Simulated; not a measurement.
# WIn, BLYP: a self-consistent calculation at fixed positions

Program: an electronic-structure code (development build), plane waves with its own PAW datasets. The cell is a known structure type with other elements put in, at an estimated volume. It was generated, and needn't be a real material.

## Input

Lengths are in Å, energies in eV and positions fractional. Keys for the starting density, mixing and convergence are left out.

```yaml
crystal:
  lattice:
    - [3.53848085, 0.0, 0.0]
    - [-1.76924042, 3.06441762, 0.0]
    - [0.0, 0.0, 3.45474868]
  atoms:
    - { symbol: W, position: [0.0, 0.0, 0.0] }
    - { symbol: In, position: [0.66667, 0.33333, 0.5] }
kpoints:
  mp_grid: { grid: [6, 6, 5], shift: [0.0, 0.0, 0.5] }
magnetization:
  spin_polarized: false
scf:
  occupations: { method: fermi_dirac }
  lower_state_search: "off"
hamiltonian:
  pseudopotentials: { kind: paw }
  xc: blyp
basis:
  ecutwfc: 420
```

## Result

- Free energy: -16019.6397 eV per cell, -8009.8199 eV per atom (its zero depends on the PAW datasets)
- Energy extrapolated to zero smearing: -16019.6101 eV per cell
- Valence electrons: 27
- k-points at the start of the run: 21
- Spin: not polarised

Electrons near each atom are the smooth valence density's integral over a sphere (radii in Å: W 1.40, In 1.40). The spheres may overlap, only waves up to 11 Å⁻¹ are summed, and the values aren't ionic charges.

| Atom | Electrons |
|---|---|
| W 1 | 12.43 |
| In 2 | 12.07 |

Long-wave Fourier components of the smooth valence density, as its integral over the cell times exp(-iG·r), in electrons:

| h k l | d, Å | Re | Im |
|---|---|---|---|
| 0 0 1 | 3.455 | -0.05 | 0.00 |
| 0 1 0 | 3.064 | 3.67 | -6.67 |
| 1 0 0 | 3.064 | 3.67 | 6.67 |
| 1 -1 0 | 3.064 | 3.67 | -6.67 |
| 0 1 1 | 2.292 | 7.81 | 4.91 |
| 0 1 -1 | 2.292 | 7.81 | 4.91 |
| 1 0 1 | 2.292 | 7.81 | -4.91 |
| 1 0 -1 | 2.292 | 7.81 | -4.91 |
| 1 -1 1 | 2.292 | 7.81 | 4.91 |
| 1 -1 -1 | 2.292 | 7.81 | 4.91 |
| 1 -2 0 | 1.769 | 6.92 | 0.00 |
| 2 -1 0 | 1.769 | 6.92 | 0.00 |
| 1 1 0 | 1.769 | 6.92 | 0.00 |
| 0 0 2 | 1.727 | 6.46 | 0.00 |

This state isn't known to be the ground state.
